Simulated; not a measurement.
# Nb4Ni4Ge4, r2SCAN: a self-consistent calculation at fixed positions

Program: an electronic-structure code (development build), plane waves with its own PAW datasets. The cell is strained, with displaced atoms. It was generated, and needn't be a real material.

## Input

Lengths are in Å, energies in eV and positions fractional. Keys for the starting density, mixing and convergence are left out.

```yaml
crystal:
  lattice:
    - [6.387492, 0.022863, 0.036459]
    - [0.013652, 3.786896, -0.025606]
    - [0.041694, -0.049039, 7.26134]
  atoms:
    - { symbol: Nb, position: [0.041305, 0.316579, 0.6888] }
    - { symbol: Nb, position: [0.46391, 0.765237, 0.187653] }
    - { symbol: Nb, position: [0.540063, 0.255745, 0.81955] }
    - { symbol: Nb, position: [0.978961, 0.721395, 0.305091] }
    - { symbol: Ni, position: [0.185525, 0.237409, 0.060175] }
    - { symbol: Ni, position: [0.342174, 0.748945, 0.565264] }
    - { symbol: Ni, position: [0.653075, 0.197457, 0.435839] }
    - { symbol: Ni, position: [0.843724, 0.739824, 0.922969] }
    - { symbol: Ge, position: [0.315166, 0.221369, 0.384098] }
    - { symbol: Ge, position: [0.17873, 0.759297, 0.883331] }
    - { symbol: Ge, position: [0.784553, 0.203887, 0.118267] }
    - { symbol: Ge, position: [0.730019, 0.789424, 0.616921] }
kpoints:
  mp_grid: { grid: [3, 5, 3], shift: [0.0, 0.0, 0.0] }
magnetization:
  spin_polarized: false
scf:
  occupations: { method: tetrahedron }
  lower_state_search: "off"
hamiltonian:
  pseudopotentials: { kind: paw }
  xc: r2scan
basis:
  ecutwfc: 500
```

## Result

- Free energy: -58850.7743 eV per cell, -4904.2312 eV per atom (its zero depends on the PAW datasets)
- Valence electrons: 180
- k-points at the start of the run: 23
- Spin: not polarised

Electrons near each atom are the smooth valence density's integral over a sphere (radii in Å: Nb 1.40, Ni 1.38, Ge 1.40). The spheres may overlap, only waves up to 11 Å⁻¹ are summed, and the values aren't ionic charges.

| Atom | Electrons |
|---|---|
| Nb 1 | 11.38 |
| Nb 2 | 11.34 |
| Nb 3 | 11.18 |
| Nb 4 | 11.19 |
| Ni 5 | 18.08 |
| Ni 6 | 18.00 |
| Ni 7 | 18.24 |
| Ni 8 | 18.25 |
| Ge 9 | 13.74 |
| Ge 10 | 13.81 |
| Ge 11 | 13.49 |
| Ge 12 | 13.65 |

Long-wave Fourier components of the smooth valence density, as the integral over the cell of the density times exp(-iG·r), in electrons:

| h k l | d, Å | Re | Im |
|---|---|---|---|
| 0 0 1 | 7.261 | 0.55 | 1.35 |
| 1 0 0 | 6.387 | -1.11 | -0.97 |
| 1 0 1 | 4.823 | 24.0 | 4.65 |
| 1 0 -1 | 4.768 | 27.9 | -6.66 |
| 0 1 0 | 3.787 | 8.96 | 1.68 |
| 0 0 2 | 3.630 | 20.7 | 1.92 |
| 0 1 -1 | 3.376 | 19.9 | 5.45 |
| 0 1 1 | 3.339 | -25.6 | -7.43 |
| 1 1 0 | 3.268 | -8.91 | 13.5 |
| 1 -1 0 | 3.247 | -6.14 | -2.34 |
| 2 0 0 | 3.193 | -31.6 | 1.70 |
| 1 0 2 | 3.172 | -5.42 | -1.14 |
| 1 0 -2 | 3.141 | -1.32 | -3.59 |
| 1 1 -1 | 2.986 | -7.45 | -1.10 |

This state isn't known to be the ground state. Spin polarisation was switched off, and a magnetic state may lie much lower.
